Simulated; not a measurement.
# Br2Rb2F8, a composed functional: a self-consistent calculation at fixed positions

Program: an electronic-structure code (development build), plane waves with its own PAW datasets. The cell is strained, with displaced atoms. It was generated, and needn't be a real material.

## Input

Lengths are in Å, energies in eV and positions fractional. Keys for the starting density, mixing and convergence are left out.

```yaml
crystal:
  lattice:
    - [-0.005192, 6.252598, -0.033806]
    - [6.299996, -0.005192, -0.017815]
    - [3.163616, 3.154471, -5.745056]
  atoms:
    - { symbol: Br, position: [0.498852, 0.99692, 0.002678] }
    - { symbol: Br, position: [0.987181, 0.499782, 0.009331] }
    - { symbol: Rb, position: [0.242711, 0.250047, 0.496512] }
    - { symbol: Rb, position: [0.761454, 0.740873, 0.502089] }
    - { symbol: F, position: [0.773684, 0.276913, 0.755033] }
    - { symbol: F, position: [0.25896, 0.469928, 0.761935] }
    - { symbol: F, position: [0.472917, 0.967082, 0.766933] }
    - { symbol: F, position: [0.960715, 0.762003, 0.776567] }
    - { symbol: F, position: [0.728089, 0.541578, 0.22713] }
    - { symbol: F, position: [0.239818, 0.728069, 0.225454] }
    - { symbol: F, position: [0.037483, 0.222083, 0.238739] }
    - { symbol: F, position: [0.536452, 0.048813, 0.220668] }
kpoints:
  mp_grid: { grid: [4, 3, 3], shift: [0.5, 0.5, 0.0] }
magnetization:
  spin_polarized: false
scf:
  occupations: { method: fermi_dirac, width: 0.1337 }
  lower_state_search: "off"
hamiltonian:
  pseudopotentials: { kind: paw }
  xc: { exchange: pbe, correlation: none }
basis:
  ecutwfc: 420
```

## Result

- Free energy: -18304.1593 eV per cell, -1525.3466 eV per atom (its zero depends on the PAW datasets)
- Energy extrapolated to zero smearing: -18304.1593 eV per cell
- Valence electrons: 88
- k-points at the start of the run: 18
- Spin: not polarised

Electrons near each atom are the smooth valence density's integral over a sphere (radii in Å: Br 1.40, Rb 1.40, F 0.96). The spheres may overlap, only waves up to 11 Å⁻¹ are summed, and the values aren't ionic charges.

| Atom | Electrons |
|---|---|
| Br 1 | 6.75 |
| Br 2 | 6.70 |
| Rb 3 | 7.46 |
| Rb 4 | 7.46 |
| F 5 | 6.67 |
| F 6 | 6.66 |
| F 7 | 6.68 |
| F 8 | 6.69 |
| F 9 | 6.70 |
| F 10 | 6.70 |
| F 11 | 6.66 |
| F 12 | 6.69 |

Long-wave Fourier components of the smooth valence density, as its integral over the cell times exp(-iG·r), in electrons:

| h k l | d, Å | Re | Im |
|---|---|---|---|
| 0 0 1 | 5.719 | 2.44 | -0.25 |
| 0 1 1 | 5.532 | 0.20 | 0.81 |
| 1 0 1 | 5.511 | -1.98 | 0.90 |
| 0 1 0 | 5.505 | -0.86 | -0.09 |
| 1 0 0 | 5.461 | 0.79 | 0.66 |
| 1 -1 0 | 4.442 | -13.1 | -0.50 |
| 1 1 1 | 4.434 | -13.3 | -0.59 |
| 1 1 2 | 3.524 | -18.0 | -0.82 |
| 1 -1 1 | 3.514 | -18.6 | -2.03 |
| 1 -1 -1 | 3.502 | -17.9 | 0.66 |
| 1 1 0 | 3.485 | -18.3 | -0.40 |
| 1 0 2 | 3.271 | 1.09 | 1.66 |
| 0 1 2 | 3.270 | -0.19 | 1.00 |
| 0 1 -1 | 3.254 | 1.14 | 1.81 |

This state isn't known to be the ground state.
